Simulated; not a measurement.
# F2CoLi, PBE: a self-consistent calculation at fixed positions

Program: an electronic-structure code (development build), plane waves with its own PAW datasets. The cell is a known structure type with other elements put in, at an estimated volume. It was generated, and needn't be a real material.

## Input

Lengths are in Å, energies in eV and positions fractional. Keys for the starting density, mixing and convergence are left out.

```yaml
crystal:
  lattice:
    - [1.464204, 2.536071, 0.0]
    - [-1.464204, 2.536071, 0.0]
    - [0.0, -1.690714, 4.873054]
  atoms:
    - { symbol: F, position: [0.2268, 0.2268, 0.6804] }
    - { symbol: F, position: [0.7732, 0.7732, 0.3196] }
    - { symbol: Co, position: [0.0, 0.0, 0.0] }
    - { symbol: Li, position: [0.5, 0.5, 0.5] }
kpoints:
  mp_grid: { grid: [7, 7, 4], shift: [0.0, 0.0, 0.5] }
magnetization:
  spin_polarized: false
scf:
  occupations: { method: fermi_dirac }
  lower_state_search: "off"
hamiltonian:
  pseudopotentials: { kind: paw }
  xc: pbe
basis:
  ecutwfc: 420
```

## Result

- Free energy: -6947.1704 eV per cell, -1736.7926 eV per atom (its zero depends on the PAW datasets)
- Energy extrapolated to zero smearing: -6947.0015 eV per cell
- Valence electrons: 34
- k-points at the start of the run: 56
- Spin: not polarised

Electrons near each atom are the smooth valence density's integral over a sphere (radii in Å: F 0.96, Co 1.39, Li 1.40). The spheres may overlap, only waves up to 11 Å⁻¹ are summed, and the values aren't ionic charges.

| Atom | Electrons |
|---|---|
| F 1 | 6.73 |
| F 2 | 6.73 |
| Co 3 | 16.11 |
| Li 4 | 4.53 |

Long-wave Fourier components of the smooth valence density, as its integral over the cell times exp(-iG·r), in electrons:

| h k l | d, Å | Re | Im |
|---|---|---|---|
| 0 0 1 | 4.873 | 7.12 | 0.00 |
| 0 1 0 | 2.499 | 11.0 | 0.00 |
| 1 0 0 | 2.499 | 11.0 | 0.00 |
| 1 1 -1 | 2.499 | 11.0 | 0.00 |
| 0 0 2 | 2.437 | 6.90 | 0.00 |
| 0 1 -1 | 2.396 | 3.66 | 0.00 |
| 1 0 -1 | 2.396 | 3.66 | 0.00 |
| 1 1 0 | 2.396 | 3.66 | 0.00 |
| 0 1 1 | 2.084 | 18.5 | 0.00 |
| 1 0 1 | 2.084 | 18.5 | 0.00 |
| 1 1 -2 | 2.084 | 18.5 | 0.00 |
| 0 1 -2 | 1.916 | 13.0 | 0.00 |
| 1 0 -2 | 1.916 | 13.0 | 0.00 |
| 1 1 1 | 1.916 | 13.0 | 0.00 |

This state isn't known to be the ground state.
